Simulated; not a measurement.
# Ag4Sc4O8, a composed functional: a self-consistent calculation at fixed positions

Program: an electronic-structure code (development build), plane waves with its own PAW datasets. The cell is a slab in vacuum. It was generated, and needn't be a real material.

## Input

Lengths are in Å, energies in eV and positions fractional. Keys for the starting density, mixing and convergence are left out.

```yaml
crystal:
  lattice:
    - [3.169381, 0.0, 0.0]
    - [1.668365, -2.755199, 0.0]
    - [0.0, 0.0, 39.69455831]
  atoms:
    - { symbol: Ag, position: [0.544299, 0.072705, 0.47466138] }
    - { symbol: Ag, position: [0.830563, 0.820077, 0.78586486] }
    - { symbol: Ag, position: [0.75046, 0.542438, 0.31767833] }
    - { symbol: Ag, position: [0.030799, 0.283947, 0.6260776] }
    - { symbol: Sc, position: [0.193845, 0.802453, 0.39291421] }
    - { symbol: Sc, position: [0.421508, 0.562387, 0.71083856] }
    - { symbol: Sc, position: [0.061799, 0.948586, 0.2372824] }
    - { symbol: Sc, position: [0.276289, 0.664531, 0.55066043] }
    - { symbol: O, position: [0.551871, 0.11268, 0.41926007] }
    - { symbol: O, position: [0.800343, 0.888313, 0.73292551] }
    - { symbol: O, position: [0.707322, 0.604046, 0.26450906] }
    - { symbol: O, position: [0.982817, 0.341489, 0.5766057] }
    - { symbol: O, position: [0.358651, 0.333474, 0.21413515] }
    - { symbol: O, position: [0.662638, 0.035884, 0.52652715] }
    - { symbol: O, position: [0.777975, 0.515924, 0.37080427] }
    - { symbol: O, position: [0.07539, 0.229824, 0.68377109] }
kpoints:
  mp_grid: { grid: [7, 6, 1], shift: [0.5, 0.5, 0.0] }
magnetization:
  spin_polarized: false
scf:
  occupations: { method: fermi_dirac }
  lower_state_search: "off"
hamiltonian:
  pseudopotentials: { kind: paw }
  xc: { exchange: r2scan, correlation: pbe }
efield:
  axis: 3
  dipole_correction: true
basis:
  ecutwfc: 500
```

## Result

- Free energy: -43540.5933 eV per cell, -2721.2871 eV per atom (its zero depends on the PAW datasets)
- Energy extrapolated to zero smearing: -43540.5215 eV per cell
- Valence electrons: 168
- k-points at the start of the run: 21
- Spin: not polarised

Electrons near each atom are the smooth valence density's integral over a sphere (radii in Å: Ag 1.40, Sc 1.40, O 0.95). The spheres may overlap, only waves up to 11 Å⁻¹ are summed, and the values aren't ionic charges.

| Atom | Electrons |
|---|---|
| Ag 1 | 18.01 |
| Ag 2 | 17.94 |
| Ag 3 | 18.04 |
| Ag 4 | 18.08 |
| Sc 5 | 10.46 |
| Sc 6 | 10.29 |
| Sc 7 | 10.20 |
| Sc 8 | 10.32 |
| O 9 | 5.76 |
| O 10 | 5.85 |
| O 11 | 5.74 |
| O 12 | 5.83 |
| O 13 | 5.71 |
| O 14 | 5.84 |
| O 15 | 5.87 |
| O 16 | 5.73 |

Long-wave Fourier components of the smooth valence density, as the integral over the cell of the density times exp(-iG·r), in electrons:

| h k l | d, Å | Re | Im |
|---|---|---|---|
| 0 0 1 | 39.695 | -79.2 | 4.14 |
| 0 0 2 | 19.847 | -30.0 | 3.61 |
| 0 0 3 | 13.232 | 9.78 | -1.46 |
| 0 0 4 | 9.924 | 22.6 | -8.11 |
| 0 0 5 | 7.939 | 8.40 | 1.51 |
| 0 0 6 | 6.616 | -10.5 | 6.78 |
| 0 0 7 | 5.671 | -17.2 | -2.16 |
| 0 0 8 | 4.962 | 3.38 | 4.21 |
| 0 0 9 | 4.410 | 9.17 | -7.11 |
| 0 0 10 | 3.970 | 15.4 | -8.28 |
| 0 0 11 | 3.609 | -8.60 | 7.23 |
| 0 0 12 | 3.308 | -31.7 | 31.7 |
| 0 0 13 | 3.053 | 31.5 | -49.3 |
| 0 0 14 | 2.835 | -5.81 | 15.7 |

This state isn't known to be the ground state.
